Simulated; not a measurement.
# Er2N2, PBE +U: a self-consistent calculation at fixed positions

Program: an electronic-structure code (development build), plane waves with its own PAW datasets. The cell is a known structure type with other elements put in, at an estimated volume. It was generated, and needn't be a real material.

## Input

Lengths are in Å, energies in eV and positions fractional. Keys for the starting density, mixing and convergence are left out.

```yaml
crystal:
  lattice:
    - [2.42239628, 2.42239628, 0.0]
    - [-2.42239628, 2.42239628, 0.0]
    - [0.0, 0.0, 4.84479256]
  atoms:
    - { symbol: Er, position: [0.0, 0.0, 0.0], spin: 3.0 }
    - { symbol: Er, position: [0.5, 0.5, 0.5], spin: 3.0 }
    - { symbol: "N", position: [0.0, 0.0, 0.5] }
    - { symbol: "N", position: [0.5, 0.5, 0.0] }
kpoints:
  mp_grid: { grid: [5, 5, 4], shift: [0.0, 0.0, 0.0] }
magnetization:
  spin_polarized: true
scf:
  occupations: { method: fermi_dirac, width: 0.0459 }
hamiltonian:
  pseudopotentials: { kind: paw }
  xc: pbe
  hubbard:
    projectors: all-electron-ortho-atomic
    sites: [{ species: Er, l: f, u_eff: 2.64 }]
basis:
  ecutwfc: 420
```

## Result

- Free energy: -24947.8841 eV per cell, -6236.9710 eV per atom (its zero depends on the PAW datasets)
- Energy extrapolated to zero smearing: -24947.8830 eV per cell
- Valence electrons: 54
- k-points at the start of the run: 51 (the crystal's symmetry wasn't imposed)
- Spin: collinear
- Total spin moment of the cell: about 6.0 μB

Electrons near each atom are the smooth valence density's integral over a sphere (radii in Å: Er 1.40, N 1.02). The spheres may overlap, only waves up to 11 Å⁻¹ are summed, and the values aren't ionic charges. The spin moments are the program's own, from other spheres that don't overlap.

| Atom | Electrons | Spin moment, μB |
|---|---|---|
| Er 1 | 20.02 | 2.94 |
| Er 2 | 20.02 | 2.94 |
| N 3 | 4.85 | -0.01 |
| N 4 | 4.85 | -0.01 |

Long-wave Fourier components of the smooth valence density, as its integral over the cell times exp(-iG·r), in electrons:

| h k l | d, Å | Re | Im |
|---|---|---|---|
| 0 1 1 | 2.797 | 20.9 | 0.00 |
| 0 1 -1 | 2.797 | 20.9 | 0.00 |
| 1 0 1 | 2.797 | 20.9 | 0.00 |
| 1 0 -1 | 2.797 | 20.9 | 0.00 |
| 0 0 2 | 2.422 | 30.2 | 0.00 |
| 1 1 0 | 2.422 | 30.2 | 0.00 |
| 1 -1 0 | 2.422 | 30.2 | 0.00 |
| 0 2 0 | 1.713 | 19.3 | 0.00 |
| 1 1 2 | 1.713 | 19.3 | 0.00 |
| 1 1 -2 | 1.713 | 19.3 | 0.00 |
| 1 -1 2 | 1.713 | 19.3 | 0.00 |
| 1 -1 -2 | 1.713 | 19.3 | 0.00 |
| 2 0 0 | 1.713 | 19.3 | 0.00 |
| 0 1 3 | 1.461 | 10.7 | 0.00 |

This state isn't known to be the ground state. An open f shell has many self-consistent states, and a run often ends in a higher one.
